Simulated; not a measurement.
# Br2O5Sc2TiLa, r2SCAN: a self-consistent calculation at fixed positions

Program: an electronic-structure code (development build), plane waves with its own PAW datasets. The cell is a stack of two films. It was generated, and needn't be a real material.

## Input

Lengths are in Å, energies in eV and positions fractional. Keys for the starting density, mixing and convergence are left out.

```yaml
crystal:
  lattice:
    - [3.761342, 0.045247, -0.037884]
    - [0.047693, 3.938633, -0.020083]
    - [-0.137515, -0.069159, 13.750994]
  atoms:
    - { symbol: Br, position: [0.552411, 0.428672, 0.545761] }
    - { symbol: Br, position: [0.062679, 0.921888, 0.339557] }
    - { symbol: O, position: [0.067276, 0.922472, 0.115861] }
    - { symbol: O, position: [0.560264, 0.420654, 0.156956] }
    - { symbol: Sc, position: [0.049193, 0.429904, 0.068481] }
    - { symbol: Sc, position: [0.556987, 0.92107, 0.196336] }
    - { symbol: O, position: [0.435302, 0.609882, 0.883711] }
    - { symbol: O, position: [0.444742, 0.100311, 0.7335] }
    - { symbol: O, position: [0.934245, 0.11375, 0.879847] }
    - { symbol: Ti, position: [0.434567, 0.096472, 0.881977], spin: 1.0 }
    - { symbol: La, position: [0.933767, 0.602828, 0.728882] }
kpoints:
  mp_grid: { grid: [5, 5, 2], shift: [0.5, 0.5, 0.5] }
magnetization:
  spin_polarized: true
scf:
  occupations: { method: fermi_dirac }
hamiltonian:
  pseudopotentials: { kind: paw }
  xc: r2scan
basis:
  ecutwfc: 500
```

## Result

- Free energy: -21498.1452 eV per cell, -1954.3768 eV per atom (its zero depends on the PAW datasets)
- Energy extrapolated to zero smearing: -21498.1318 eV per cell
- Valence electrons: 89
- k-points at the start of the run: 25
- Spin: collinear
- Total spin moment of the cell: about 1.0 μB

Electrons near each atom are the smooth valence density's integral over a sphere (radii in Å: Br 1.40, O 0.95, Sc 1.40, Ti 1.40, La 1.40). The spheres may overlap, only waves up to 11 Å⁻¹ are summed, and the values aren't ionic charges. The spin moments are the program's own, from other spheres that don't overlap.

| Atom | Electrons | Spin moment, μB |
|---|---|---|
| Br 1 | 6.06 | 0.01 |
| Br 2 | 6.10 | 0.00 |
| O 3 | 5.78 | 0.02 |
| O 4 | 5.76 | 0.01 |
| Sc 5 | 9.64 | 0.16 |
| Sc 6 | 9.81 | 0.01 |
| O 7 | 5.72 | 0.00 |
| O 8 | 5.63 | 0.04 |
| O 9 | 5.79 | -0.02 |
| Ti 10 | 11.90 | 0.21 |
| La 11 | 8.03 | 0.01 |

Long-wave Fourier components of the smooth valence density, as its integral over the cell times exp(-iG·r), in electrons:

| h k l | d, Å | Re | Im |
|---|---|---|---|
| 0 0 1 | 13.748 | 26.0 | 4.91 |
| 0 0 2 | 6.874 | -12.3 | -3.44 |
| 0 0 3 | 4.583 | -19.6 | -1.09 |
| 0 1 0 | 3.938 | 6.29 | -4.16 |
| 0 1 -1 | 3.795 | -2.97 | -2.00 |
| 0 1 1 | 3.776 | 10.5 | -6.52 |
| 1 0 0 | 3.760 | -7.60 | -2.99 |
| 1 0 -1 | 3.645 | -1.02 | 0.13 |
| 1 0 1 | 3.609 | 2.49 | -9.47 |
| 0 0 4 | 3.437 | -17.3 | 3.47 |
| 0 1 -2 | 3.431 | -12.7 | -17.4 |
| 0 1 2 | 3.402 | -8.11 | 6.10 |
| 1 0 -2 | 3.327 | 2.16 | 0.47 |
| 1 0 2 | 3.272 | 11.3 | -6.86 |

This state isn't known to be the ground state.
